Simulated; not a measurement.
# Sr2F2Bi2S4, RPBE: a self-consistent calculation at fixed positions

Program: an electronic-structure code (development build), plane waves with its own PAW datasets. The cell is strained, with displaced atoms. It was generated, and needn't be a real material.

## Input

Lengths are in Å, energies in eV and positions fractional. Keys for the starting density, mixing and convergence are left out.

```yaml
crystal:
  lattice:
    - [4.06425, -0.018221, -0.045331]
    - [-0.018221, 4.038789, 0.055843]
    - [-0.15352, 0.189117, 13.640909]
  atoms:
    - { symbol: Sr, position: [0.244395, 0.24815, 0.100884] }
    - { symbol: Sr, position: [0.747322, 0.791928, 0.887856] }
    - { symbol: F, position: [0.777929, 0.282519, 0.004911] }
    - { symbol: F, position: [0.236198, 0.754961, 0.995685] }
    - { symbol: Bi, position: [0.288031, 0.252847, 0.638821] }
    - { symbol: Bi, position: [0.766052, 0.702686, 0.377518] }
    - { symbol: S, position: [0.248788, 0.231784, 0.377934] }
    - { symbol: S, position: [0.726607, 0.771631, 0.625488] }
    - { symbol: S, position: [0.183237, 0.197669, 0.810617] }
    - { symbol: S, position: [0.774355, 0.697209, 0.19302] }
kpoints:
  mp_grid: { grid: [5, 5, 2], shift: [0.5, 0.5, 0.0] }
magnetization:
  spin_polarized: false
scf:
  occupations: { method: cold, width: 0.1733 }
  lower_state_search: "off"
hamiltonian:
  pseudopotentials: { kind: paw }
  xc: rpbe
basis:
  ecutwfc: 420
```

## Result

- Free energy: -37180.3132 eV per cell, -3718.0313 eV per atom (its zero depends on the PAW datasets)
- Energy extrapolated to zero smearing: -37180.3132 eV per cell
- Valence electrons: 88
- k-points at the start of the run: 26
- Spin: not polarised

Electrons near each atom are the smooth valence density's integral over a sphere (radii in Å: Sr 1.40, F 0.96, Bi 1.40, S 1.32). The spheres may overlap, only waves up to 11 Å⁻¹ are summed, and the values aren't ionic charges.

| Atom | Electrons |
|---|---|
| Sr 1 | 8.08 |
| Sr 2 | 8.09 |
| F 3 | 6.75 |
| F 4 | 6.74 |
| Bi 5 | 12.75 |
| Bi 6 | 12.67 |
| S 7 | 5.27 |
| S 8 | 5.30 |
| S 9 | 5.50 |
| S 10 | 5.36 |

Long-wave Fourier components of the smooth valence density, as the integral over the cell of the density times exp(-iG·r), in electrons:

| h k l | d, Å | Re | Im |
|---|---|---|---|
| 0 0 1 | 13.634 | 5.14 | 1.49 |
| 0 0 2 | 6.817 | 7.87 | 0.55 |
| 0 0 3 | 4.545 | 21.7 | -3.18 |
| 1 0 0 | 4.063 | 2.05 | 0.37 |
| 0 1 0 | 4.037 | -1.54 | -0.55 |
| 1 0 -1 | 3.918 | -4.89 | 1.08 |
| 0 1 1 | 3.901 | 9.56 | 4.56 |
| 1 0 1 | 3.871 | 12.1 | -3.26 |
| 0 1 -1 | 3.843 | -6.06 | -5.95 |
| 1 0 -2 | 3.525 | 17.3 | -3.35 |
| 0 1 2 | 3.517 | -18.7 | 1.29 |
| 1 0 2 | 3.457 | -16.0 | 4.32 |
| 0 1 -2 | 3.433 | 16.8 | 0.57 |
| 0 0 4 | 3.409 | -20.5 | 2.42 |

This state isn't known to be the ground state.
